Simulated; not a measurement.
# BiKO6Li6, r2SCAN: a self-consistent calculation at fixed positions

Program: an electronic-structure code (development build), plane waves with its own PAW datasets. The cell is a slab in vacuum. It was generated, and needn't be a real material.

## Input

Lengths are in Å, energies in eV and positions fractional. Keys for the starting density, mixing and convergence are left out.

```yaml
crystal:
  lattice:
    - [5.333351, 0.0, 0.0]
    - [-1.072542, -5.236605, 0.0]
    - [0.0, 0.0, 21.09236945]
  atoms:
    - { symbol: Bi, position: [0.915051, 0.897663, 0.47949846] }
    - { symbol: K, position: [0.281226, 0.265979, 0.59701066] }
    - { symbol: O, position: [0.194249, 0.212862, 0.45029178] }
    - { symbol: O, position: [0.0899, 0.733602, 0.56075576] }
    - { symbol: O, position: [0.73764, 0.086946, 0.54642876] }
    - { symbol: O, position: [0.597014, 0.603394, 0.50612417] }
    - { symbol: O, position: [0.054759, 0.725791, 0.40850929] }
    - { symbol: O, position: [0.655142, 0.024623, 0.41564607] }
    - { symbol: Li, position: [0.477723, 0.798708, 0.56984525] }
    - { symbol: Li, position: [0.007785, 0.310044, 0.40298934] }
    - { symbol: Li, position: [0.205588, 0.545473, 0.47167999] }
    - { symbol: Li, position: [0.347304, 0.983017, 0.40869174] }
    - { symbol: Li, position: [0.810108, 0.447872, 0.55842518] }
    - { symbol: Li, position: [0.532119, 0.263099, 0.47207847] }
kpoints:
  mp_grid: { grid: [4, 4, 1], shift: [0.5, 0.5, 0.0] }
magnetization:
  spin_polarized: false
scf:
  occupations: { method: fermi_dirac, width: 0.047 }
  lower_state_search: "off"
hamiltonian:
  pseudopotentials: { kind: paw }
  xc: r2scan
efield:
  axis: 3
  dipole_correction: true
  amplitude: -0.007
basis:
  ecutwfc: 500
```

## Result

- Free energy: -18600.6558 eV per cell, -1328.6183 eV per atom (its zero depends on the PAW datasets)
- Energy extrapolated to zero smearing: -18600.6558 eV per cell
- Valence electrons: 78
- k-points at the start of the run: 8
- Spin: not polarised

Electrons near each atom are the smooth valence density's integral over a sphere (radii in Å: Bi 1.40, K 1.40, O 0.95, Li 1.40). The spheres may overlap, only waves up to 11 Å⁻¹ are summed, and the values aren't ionic charges.

| Atom | Electrons |
|---|---|
| Bi 1 | 13.21 |
| K 2 | 7.84 |
| O 3 | 5.85 |
| O 4 | 5.63 |
| O 5 | 5.70 |
| O 6 | 5.73 |
| O 7 | 5.72 |
| O 8 | 5.71 |
| Li 9 | 3.53 |
| Li 10 | 4.26 |
| Li 11 | 3.78 |
| Li 12 | 4.90 |
| Li 13 | 3.79 |
| Li 14 | 3.95 |

Long-wave Fourier components of the smooth valence density, as its integral over the cell times exp(-iG·r), in electrons:

| h k l | d, Å | Re | Im |
|---|---|---|---|
| 0 0 1 | 21.092 | -71.2 | -2.93 |
| 0 0 2 | 10.546 | 53.3 | 5.09 |
| 0 0 3 | 7.031 | -29.9 | -5.93 |
| 0 0 4 | 5.273 | 7.84 | 5.32 |
| 0 1 0 | 5.237 | 11.9 | 3.27 |
| 1 0 0 | 5.225 | 10.2 | 0.48 |
| 0 1 1 | 5.082 | -8.53 | -7.92 |
| 0 1 -1 | 5.082 | -13.2 | 0.39 |
| 1 0 1 | 5.072 | -7.60 | -4.97 |
| 1 0 -1 | 5.072 | -11.1 | 1.53 |
| 0 1 2 | 4.690 | 4.83 | 12.1 |
| 0 1 -2 | 4.690 | 11.0 | -2.14 |
| 1 0 2 | 4.682 | 4.94 | 10.3 |
| 1 0 -2 | 4.682 | 9.17 | -0.59 |

This state isn't known to be the ground state.
